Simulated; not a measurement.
# La2Br4, PBE: a self-consistent calculation at fixed positions

Program: an electronic-structure code (development build), plane waves with its own PAW datasets. The cell matches entry 1540321 of the Crystallography Open Database, at 0.998 times its volume per atom.

## Input

Lengths are in Å, energies in eV and positions fractional. Keys for the starting density, mixing and convergence are left out.

```yaml
crystal:
  lattice:
    - [2.048286, 3.547731, 0.0]
    - [-2.048286, 3.547731, 0.0]
    - [0.0, 0.0, 13.892446]
  atoms:
    - { symbol: La, position: [0.0, 0.0, 0.25] }
    - { symbol: La, position: [0.0, 0.0, 0.75] }
    - { symbol: Br, position: [0.3333, 0.3334, 0.3907] }
    - { symbol: Br, position: [0.6666, 0.6667, 0.8907] }
    - { symbol: Br, position: [0.3333, 0.3334, 0.1093] }
    - { symbol: Br, position: [0.6667, 0.6667, 0.6093] }
kpoints:
  mp_grid: { grid: [5, 5, 2], shift: [0.0, 0.0, 0.5] }
magnetization:
  spin_polarized: false
scf:
  occupations: { method: fermi_dirac }
  lower_state_search: "off"
hamiltonian:
  pseudopotentials: { kind: paw }
  xc: pbe
basis:
  ecutwfc: 420
```

## Result

- Free energy: -23643.4693 eV per cell, -3940.5782 eV per atom (its zero depends on the PAW datasets)
- Energy extrapolated to zero smearing: -23643.3524 eV per cell
- Valence electrons: 50
- k-points at the start of the run: 15
- Spin: not polarised

Electrons near each atom are the smooth valence density's integral over a sphere (radii in Å: La 1.40, Br 1.40). The spheres may overlap, only waves up to 11 Å⁻¹ are summed, and the values aren't ionic charges.

| Atom | Electrons |
|---|---|
| La 1 | 8.19 |
| La 2 | 8.19 |
| Br 3 | 6.10 |
| Br 4 | 6.10 |
| Br 5 | 6.10 |
| Br 6 | 6.10 |

Long-wave Fourier components of the smooth valence density, as its integral over the cell times exp(-iG·r), in electrons:

| h k l | d, Å | Re | Im |
|---|---|---|---|
| 0 0 2 | 6.946 | -12.8 | 0.00 |
| 0 1 0 | 3.548 | 2.70 | 0.00 |
| 1 0 0 | 3.548 | 2.70 | 0.00 |
| 1 1 0 | 3.548 | 2.70 | 0.00 |
| 0 0 4 | 3.473 | -3.31 | 0.00 |
| 0 1 1 | 3.437 | -7.84 | 0.00 |
| 0 1 -1 | 3.437 | 7.84 | 0.00 |
| 1 0 1 | 3.437 | -7.84 | 0.00 |
| 1 0 -1 | 3.437 | 7.83 | 0.00 |
| 1 1 1 | 3.437 | 7.84 | 0.00 |
| 1 1 -1 | 3.437 | -7.83 | 0.00 |
| 0 1 2 | 3.159 | -9.81 | 0.00 |
| 0 1 -2 | 3.159 | -9.81 | 0.00 |
| 1 0 2 | 3.159 | -9.81 | 0.00 |

This state isn't known to be the ground state.
